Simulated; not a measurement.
# V4Co4Si4, RPBE: a self-consistent calculation at fixed positions

Program: an electronic-structure code (development build), plane waves with its own PAW datasets. The cell is strained, with displaced atoms. It was generated, and needn't be a real material.

## Input

Lengths are in Å, energies in eV and positions fractional. Keys for the starting density, mixing and convergence are left out.

```yaml
crystal:
  lattice:
    - [5.943817, 0.008922, -0.06673]
    - [0.00539, 3.489931, 0.004071]
    - [-0.076844, 0.007761, 7.073331]
  atoms:
    - { symbol: V, position: [0.002177, 0.210604, 0.783366] }
    - { symbol: V, position: [0.432595, 0.753186, 0.322964] }
    - { symbol: V, position: [0.516012, 0.261871, 0.677443] }
    - { symbol: V, position: [0.980006, 0.817192, 0.201175] }
    - { symbol: Co, position: [0.193007, 0.274232, 0.458942] }
    - { symbol: Co, position: [0.390755, 0.740977, 0.912756] }
    - { symbol: Co, position: [0.671994, 0.251082, 0.047595] }
    - { symbol: Co, position: [0.860095, 0.772982, 0.568474] }
    - { symbol: Si, position: [0.268329, 0.260435, 0.112496] }
    - { symbol: Si, position: [0.23999, 0.70254, 0.629953] }
    - { symbol: Si, position: [0.761336, 0.190994, 0.360875] }
    - { symbol: Si, position: [0.712201, 0.700866, 0.863739] }
kpoints:
  mp_grid: { grid: [3, 5, 3], shift: [0.5, 0.5, 0.5] }
magnetization:
  spin_polarized: false
scf:
  occupations: { method: fermi_dirac }
  lower_state_search: "off"
hamiltonian:
  pseudopotentials: { kind: paw }
  xc: rpbe
basis:
  ecutwfc: 420
```

## Result

- Free energy: -34749.1876 eV per cell, -2895.7656 eV per atom (its zero depends on the PAW datasets)
- Energy extrapolated to zero smearing: -34748.9804 eV per cell
- Valence electrons: 136
- k-points at the start of the run: 23
- Spin: not polarised

Electrons near each atom are the smooth valence density's integral over a sphere (radii in Å: V 1.40, Co 1.39, Si 1.40). The spheres may overlap, only waves up to 11 Å⁻¹ are summed, and the values aren't ionic charges.

| Atom | Electrons |
|---|---|
| V 1 | 12.42 |
| V 2 | 12.42 |
| V 3 | 12.61 |
| V 4 | 12.38 |
| Co 5 | 17.55 |
| Co 6 | 17.58 |
| Co 7 | 17.35 |
| Co 8 | 17.35 |
| Si 9 | 3.85 |
| Si 10 | 4.86 |
| Si 11 | 4.10 |
| Si 12 | 4.83 |

Long-wave Fourier components of the smooth valence density, as the integral over the cell of the density times exp(-iG·r), in electrons:

| h k l | d, Å | Re | Im |
|---|---|---|---|
| 0 0 1 | 7.072 | -5.19 | 6.76 |
| 1 0 0 | 5.943 | -3.69 | -1.05 |
| 1 0 -1 | 4.600 | -13.9 | 11.3 |
| 1 0 1 | 4.501 | -19.3 | 7.14 |
| 0 0 2 | 3.536 | 10.4 | -0.74 |
| 0 1 0 | 3.490 | 4.09 | -0.49 |
| 0 1 1 | 3.132 | 9.31 | -2.31 |
| 0 1 -1 | 3.127 | -7.60 | 1.85 |
| 1 0 -2 | 3.069 | -31.4 | 12.4 |
| 1 1 0 | 3.013 | 8.25 | 4.19 |
| 1 0 2 | 3.010 | 21.2 | -8.37 |
| 1 -1 0 | 3.005 | 6.18 | 4.65 |
| 2 0 0 | 2.971 | 9.29 | 12.2 |
| 1 1 -1 | 2.781 | 29.5 | -7.00 |

This state isn't known to be the ground state. Spin polarisation was switched off, and a magnetic state may lie much lower.
